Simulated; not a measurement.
# Mg2S6P2, PBE: a self-consistent calculation at fixed positions

Program: an electronic-structure code (development build), plane waves with its own PAW datasets. The cell is a known structure type with other elements put in, then strained and with its atoms displaced. It was generated, and needn't be a real material.

## Input

Lengths are in Å, energies in eV and positions fractional. Keys for the starting density, mixing and convergence are left out.

```yaml
crystal:
  lattice:
    - [6.130105, 0.017366, -0.041514]
    - [-3.050013, 5.266698, 0.002987]
    - [-0.053662, -3.538486, 6.434391]
  atoms:
    - { symbol: Mg, position: [0.171905, 0.337438, 0.504554] }
    - { symbol: Mg, position: [0.849028, 0.66402, 0.506705] }
    - { symbol: S, position: [0.403205, 0.133015, 0.256584] }
    - { symbol: S, position: [0.064649, 0.496717, 0.243763] }
    - { symbol: S, position: [0.766648, 0.825156, 0.251964] }
    - { symbol: S, position: [0.583532, 0.814394, 0.749756] }
    - { symbol: S, position: [0.922534, 0.509562, 0.768148] }
    - { symbol: S, position: [0.272704, 0.187024, 0.758058] }
    - { symbol: P, position: [0.470986, 0.907114, 0.345782] }
    - { symbol: P, position: [0.553356, 0.109574, 0.682554] }
kpoints:
  mp_grid: { grid: [4, 4, 3], shift: [0.0, 0.5, 0.5] }
magnetization:
  spin_polarized: false
scf:
  occupations: { method: fermi_dirac, width: 0.0684 }
  lower_state_search: "off"
hamiltonian:
  pseudopotentials: { kind: paw }
  xc: pbe
basis:
  ecutwfc: 420
```

## Result

- Free energy: -10778.0455 eV per cell, -1077.8046 eV per atom (its zero depends on the PAW datasets)
- Energy extrapolated to zero smearing: -10778.0455 eV per cell
- Valence electrons: 66
- k-points at the start of the run: 24
- Spin: not polarised

Electrons near each atom are the smooth valence density's integral over a sphere (radii in Å: Mg 1.40, S 1.32, P 1.39). The spheres may overlap, only waves up to 11 Å⁻¹ are summed, and the values aren't ionic charges.

| Atom | Electrons |
|---|---|
| Mg 1 | 9.02 |
| Mg 2 | 9.01 |
| S 3 | 5.55 |
| S 4 | 5.28 |
| S 5 | 5.34 |
| S 6 | 5.38 |
| S 7 | 5.35 |
| S 8 | 5.46 |
| P 9 | 5.25 |
| P 10 | 5.25 |

Long-wave Fourier components of the smooth valence density, as the integral over the cell of the density times exp(-iG·r), in electrons:

| h k l | d, Å | Re | Im |
|---|---|---|---|
| 0 0 1 | 6.422 | -20.9 | 0.89 |
| 1 -1 0 | 5.109 | 1.52 | -1.47 |
| 1 0 0 | 5.102 | 2.92 | -0.06 |
| 0 1 -1 | 5.097 | 1.74 | 1.48 |
| 1 0 -1 | 4.682 | -3.80 | 1.76 |
| 1 -1 1 | 4.619 | -3.73 | 1.06 |
| 0 1 0 | 4.614 | -4.03 | 0.59 |
| 1 -1 -1 | 3.575 | -5.95 | -0.65 |
| 0 1 -2 | 3.569 | -7.64 | -0.97 |
| 1 0 1 | 3.542 | -6.16 | -0.51 |
| 0 0 2 | 3.211 | -4.47 | 0.34 |
| 1 0 -2 | 3.142 | 8.28 | -0.08 |
| 0 1 1 | 3.102 | 7.42 | -1.36 |
| 1 -1 2 | 3.102 | 7.48 | -0.32 |

This state isn't known to be the ground state.
